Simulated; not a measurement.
# CuI, HSE06: a self-consistent calculation at fixed positions

Program: an electronic-structure code (development build), plane waves with its own PAW datasets. The cell matches entry 1011239 of the Crystallography Open Database, at 1.014 times its volume per atom.

## Input

Lengths are in Å, energies in eV and positions fractional. Keys for the starting density, mixing and convergence are left out.

```yaml
crystal:
  lattice:
    - [0.0, 3.064254, 3.064254]
    - [3.064254, 0.0, 3.064254]
    - [3.064254, 3.064254, 0.0]
  atoms:
    - { symbol: Cu, position: [0.0, 0.0, 0.0], spin: 1.0 }
    - { symbol: I, position: [0.25, 0.25, 0.25] }
kpoints:
  mp_grid: { grid: [3, 3, 3], shift: [0, 0, 0] }
magnetization:
  spin_polarized: true
scf:
  occupations: { method: fermi_dirac }
hamiltonian:
  pseudopotentials: { kind: paw }
  xc: hse06
basis:
  ecutwfc: 420
```

## Result

The hybrid ran on the mesh above. Its free energy and density were then corrected to a 5×5×5 mesh, by adding the change that a PBE run showed between the two meshes.

- Free energy: -14142.4695 eV per cell, -7071.2347 eV per atom (its zero depends on the PAW datasets)
- Valence electrons: 36
- k-points at the start of the run: 4
- Spin: collinear, with every site's spin moment under 0.01 μB

Electrons near each atom are the smooth valence density's integral over a sphere (radii in Å: Cu 1.40, I 1.40). The spheres may overlap, only waves up to 11 Å⁻¹ are summed, and the values aren't ionic charges.

| Atom | Electrons |
|---|---|
| Cu 1 | 18.39 |
| I 2 | 15.20 |

Long-wave Fourier components of the smooth valence density, as its integral over the cell times exp(-iG·r), in electrons:

| h k l | d, Å | Re | Im |
|---|---|---|---|
| 0 0 1 | 3.538 | 15.6 | -11.5 |
| 0 1 0 | 3.538 | 15.6 | -11.5 |
| 1 0 0 | 3.538 | 15.6 | -11.5 |
| 1 1 1 | 3.538 | 15.6 | 11.5 |
| 0 1 1 | 3.064 | 4.48 | 0.00 |
| 1 0 1 | 3.064 | 4.48 | 0.00 |
| 1 1 0 | 3.064 | 4.48 | 0.00 |
| 1 2 1 | 2.167 | 19.4 | 0.00 |
| 2 1 1 | 2.167 | 19.4 | 0.00 |
| 0 1 -1 | 2.167 | 19.4 | 0.00 |
| 1 0 -1 | 2.167 | 19.4 | 0.00 |
| 1 1 2 | 2.167 | 19.4 | 0.00 |
| 1 -1 0 | 2.167 | 19.4 | 0.00 |
| 0 1 2 | 1.848 | 10.8 | 5.79 |

This state isn't known to be the ground state.
